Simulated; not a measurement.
# ZrF6Cs2, a composed functional: a self-consistent calculation at fixed positions

Program: an electronic-structure code (development build), plane waves with its own PAW datasets. The cell matches entry 1534287 of the Crystallography Open Database, at 1.024 times its volume per atom.

## Input

Lengths are in Å, energies in eV and positions fractional. Keys for the starting density, mixing and convergence are left out.

```yaml
crystal:
  lattice:
    - [3.230491, 5.595372, 0.0]
    - [-3.230491, 5.595372, 0.0]
    - [0.0, 0.0, 5.049847]
  atoms:
    - { symbol: Zr, position: [0.0, 0.0, 0.0] }
    - { symbol: F, position: [0.16, 0.68, 0.198] }
    - { symbol: F, position: [0.16, 0.16, 0.198] }
    - { symbol: F, position: [0.68, 0.16, 0.198] }
    - { symbol: F, position: [0.84, 0.32, 0.802] }
    - { symbol: F, position: [0.32, 0.84, 0.802] }
    - { symbol: F, position: [0.84, 0.84, 0.802] }
    - { symbol: Cs, position: [0.3333, 0.3334, 0.692] }
    - { symbol: Cs, position: [0.6667, 0.6666, 0.308] }
kpoints:
  mp_grid: { grid: [3, 3, 4], shift: [0.0, 0.0, 0.0] }
magnetization:
  spin_polarized: false
scf:
  occupations: { method: fermi_dirac }
  lower_state_search: "off"
hamiltonian:
  pseudopotentials: { kind: paw }
  xc:
    exchange: { pbe: { weight: 1.0, kappa: 1.287, mu: 0.1046 } }
    correlation: pbe
basis:
  ecutwfc: 420
```

## Result

- Free energy: -20022.0446 eV per cell, -2224.6716 eV per atom (its zero depends on the PAW datasets)
- Energy extrapolated to zero smearing: -20022.0446 eV per cell
- Valence electrons: 72
- k-points at the start of the run: 14
- Spin: not polarised

Electrons near each atom are the smooth valence density's integral over a sphere (radii in Å: Zr 1.40, F 0.96, Cs 1.40). The spheres may overlap, only waves up to 11 Å⁻¹ are summed, and the values aren't ionic charges.

| Atom | Electrons |
|---|---|
| Zr 1 | 10.36 |
| F 2 | 6.70 |
| F 3 | 6.70 |
| F 4 | 6.70 |
| F 5 | 6.70 |
| F 6 | 6.70 |
| F 7 | 6.70 |
| Cs 8 | 6.70 |
| Cs 9 | 6.70 |

Long-wave Fourier components of the smooth valence density, as its integral over the cell times exp(-iG·r), in electrons:

| h k l | d, Å | Re | Im |
|---|---|---|---|
| 0 1 0 | 5.595 | 11.4 | 0.00 |
| 1 1 0 | 5.595 | 11.4 | 0.00 |
| 1 0 0 | 5.595 | 11.4 | 0.00 |
| 0 0 1 | 5.050 | 17.1 | 0.00 |
| 0 1 1 | 3.749 | 9.20 | 0.00 |
| 0 1 -1 | 3.749 | 13.2 | 0.00 |
| 1 0 1 | 3.749 | 9.21 | 0.00 |
| 1 0 -1 | 3.749 | 13.2 | 0.00 |
| 1 1 1 | 3.749 | 13.2 | 0.00 |
| 1 1 -1 | 3.749 | 9.21 | 0.00 |
| 1 2 0 | 3.231 | 1.85 | 0.00 |
| 1 -1 0 | 3.231 | 1.85 | 0.00 |
| 2 1 0 | 3.231 | 1.85 | 0.00 |
| 0 2 0 | 2.798 | -13.0 | 0.00 |

This state isn't known to be the ground state.
